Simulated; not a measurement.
# Re8, r2SCAN: a self-consistent calculation at fixed positions

Program: an electronic-structure code (development build), plane waves with its own PAW datasets. The cell is strained, with displaced atoms. It was generated, and needn't be a real material.

## Input

Lengths are in Å, energies in eV and positions fractional. Keys for the starting density, mixing and convergence are left out.

```yaml
crystal:
  lattice:
    - [4.101642, 2.331224, -0.048529]
    - [-2.817697, 4.806674, 0.06853]
    - [-0.066849, 0.025297, 4.484609]
  atoms:
    - { symbol: Re, position: [0.145064, 0.23003, 0.238487] }
    - { symbol: Re, position: [0.192114, 0.776942, 0.247757] }
    - { symbol: Re, position: [0.637948, 0.008617, 0.233441] }
    - { symbol: Re, position: [0.659534, 0.497711, 0.229857] }
    - { symbol: Re, position: [0.327456, 0.499649, 0.786248] }
    - { symbol: Re, position: [0.332962, 0.995535, 0.7674] }
    - { symbol: Re, position: [0.823859, 0.2823, 0.757705] }
    - { symbol: Re, position: [0.821927, 0.722718, 0.806718] }
kpoints:
  mp_grid: { grid: [4, 3, 4], shift: [0.0, 0.5, 0.5] }
magnetization:
  spin_polarized: false
scf:
  occupations: { method: methfessel_paxton, width: 0.0275 }
  lower_state_search: "off"
hamiltonian:
  pseudopotentials: { kind: paw }
  xc: r2scan
basis:
  ecutwfc: 500
```

## Result

- Free energy: -87044.2266 eV per cell, -10880.5283 eV per atom (its zero depends on the PAW datasets)
- Energy extrapolated to zero smearing: -87044.2264 eV per cell
- Valence electrons: 120
- k-points at the start of the run: 24
- Spin: not polarised

Electrons near each atom are the smooth valence density's integral over a sphere (radii in Å: Re 1.40). The spheres may overlap, only waves up to 11 Å⁻¹ are summed, and the values aren't ionic charges.

| Atom | Electrons |
|---|---|
| Re 1 | 14.07 |
| Re 2 | 14.14 |
| Re 3 | 14.13 |
| Re 4 | 14.19 |
| Re 5 | 14.10 |
| Re 6 | 14.07 |
| Re 7 | 14.12 |
| Re 8 | 14.17 |

Long-wave Fourier components of the smooth valence density, as its integral over the cell times exp(-iG·r), in electrons:

| h k l | d, Å | Re | Im |
|---|---|---|---|
| 0 1 0 | 5.570 | -0.99 | -0.54 |
| 1 0 0 | 4.717 | -3.50 | -0.90 |
| 0 0 1 | 4.483 | 12.0 | -0.90 |
| 1 -1 0 | 3.623 | -3.63 | -4.16 |
| 1 1 0 | 3.577 | 0.34 | -8.72 |
| 0 1 1 | 3.535 | -2.33 | -3.92 |
| 0 1 -1 | 3.451 | -1.48 | 8.28 |
| 1 0 -1 | 3.283 | 0.63 | 0.55 |
| 1 0 1 | 3.217 | -1.94 | 2.65 |
| 1 -1 -1 | 2.862 | 1.38 | 0.12 |
| 1 1 1 | 2.796 | -3.42 | -1.98 |
| 1 1 -1 | 2.795 | -0.76 | 3.44 |
| 0 2 0 | 2.785 | 1.70 | 0.97 |
| 1 -1 1 | 2.776 | 3.68 | -1.51 |

This state isn't known to be the ground state.
